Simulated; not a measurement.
# Br2N2Hf2Ge2La2S2, revPBE: a self-consistent calculation at fixed positions

Program: an electronic-structure code (development build), plane waves with its own PAW datasets. The cell is a stack of two films. It was generated, and needn't be a real material.

## Input

Lengths are in Å, energies in eV and positions fractional. Keys for the starting density, mixing and convergence are left out.

```yaml
crystal:
  lattice:
    - [3.771688, 0.100987, -0.034036]
    - [0.233181, 8.544496, -0.018334]
    - [-0.078569, -0.01833, 8.608827]
  atoms:
    - { symbol: Br, position: [0.717059, 0.138351, 0.10765] }
    - { symbol: Br, position: [0.231971, 0.459316, 0.349674] }
    - { symbol: "N", position: [0.729455, 0.760552, 0.115046] }
    - { symbol: "N", position: [0.248103, 0.827217, 0.34714] }
    - { symbol: Hf, position: [0.250469, 0.89854, 0.111233] }
    - { symbol: Hf, position: [0.736322, 0.699285, 0.348692] }
    - { symbol: Ge, position: [0.988905, 0.887178, 0.638449] }
    - { symbol: Ge, position: [0.496307, 0.891137, 0.867879] }
    - { symbol: La, position: [0.475286, 0.162005, 0.636737] }
    - { symbol: La, position: [0.973668, 0.622373, 0.874661] }
    - { symbol: S, position: [0.460304, 0.511515, 0.636715] }
    - { symbol: S, position: [0.989424, 0.269169, 0.870597] }
kpoints:
  mp_grid: { grid: [5, 2, 2], shift: [0.0, 0.0, 0.5] }
magnetization:
  spin_polarized: false
scf:
  occupations: { method: methfessel_paxton, width: 0.0894 }
  lower_state_search: "off"
hamiltonian:
  pseudopotentials: { kind: paw }
  xc: revpbe
basis:
  ecutwfc: 420
```

## Result

- Free energy: -60735.2602 eV per cell, -5061.2717 eV per atom (its zero depends on the PAW datasets)
- Energy extrapolated to zero smearing: -60735.2624 eV per cell
- Valence electrons: 138
- k-points at the start of the run: 10
- Spin: not polarised

Electrons near each atom are the smooth valence density's integral over a sphere (radii in Å: Br 1.40, N 1.02, Hf 1.40, Ge 1.40, La 1.40, S 1.32). The spheres may overlap, only waves up to 11 Å⁻¹ are summed, and the values aren't ionic charges.

| Atom | Electrons |
|---|---|
| Br 1 | 6.15 |
| Br 2 | 6.18 |
| N 3 | 4.94 |
| N 4 | 4.86 |
| Hf 5 | 24.30 |
| Hf 6 | 24.06 |
| Ge 7 | 12.85 |
| Ge 8 | 13.28 |
| La 9 | 8.24 |
| La 10 | 8.30 |
| S 11 | 5.29 |
| S 12 | 5.29 |

Long-wave Fourier components of the smooth valence density, as its integral over the cell times exp(-iG·r), in electrons:

| h k l | d, Å | Re | Im |
|---|---|---|---|
| 0 0 1 | 8.608 | 7.72 | -9.68 |
| 0 1 0 | 8.535 | 24.9 | 50.9 |
| 0 1 -1 | 6.072 | -1.91 | -2.10 |
| 0 1 1 | 6.050 | 41.4 | 4.78 |
| 0 0 2 | 4.304 | -9.81 | -0.99 |
| 0 2 0 | 4.268 | -12.6 | 20.4 |
| 0 1 -2 | 3.848 | 16.3 | 24.0 |
| 0 1 2 | 3.837 | -8.32 | -35.8 |
| 0 2 -1 | 3.829 | 10.0 | 3.51 |
| 0 2 1 | 3.818 | 2.76 | 28.7 |
| 1 0 0 | 3.767 | -2.52 | -0.40 |
| 1 1 0 | 3.517 | -10.6 | -14.0 |
| 1 0 -1 | 3.474 | -4.98 | -16.1 |
| 1 0 1 | 3.429 | -1.32 | -12.6 |

This state isn't known to be the ground state.
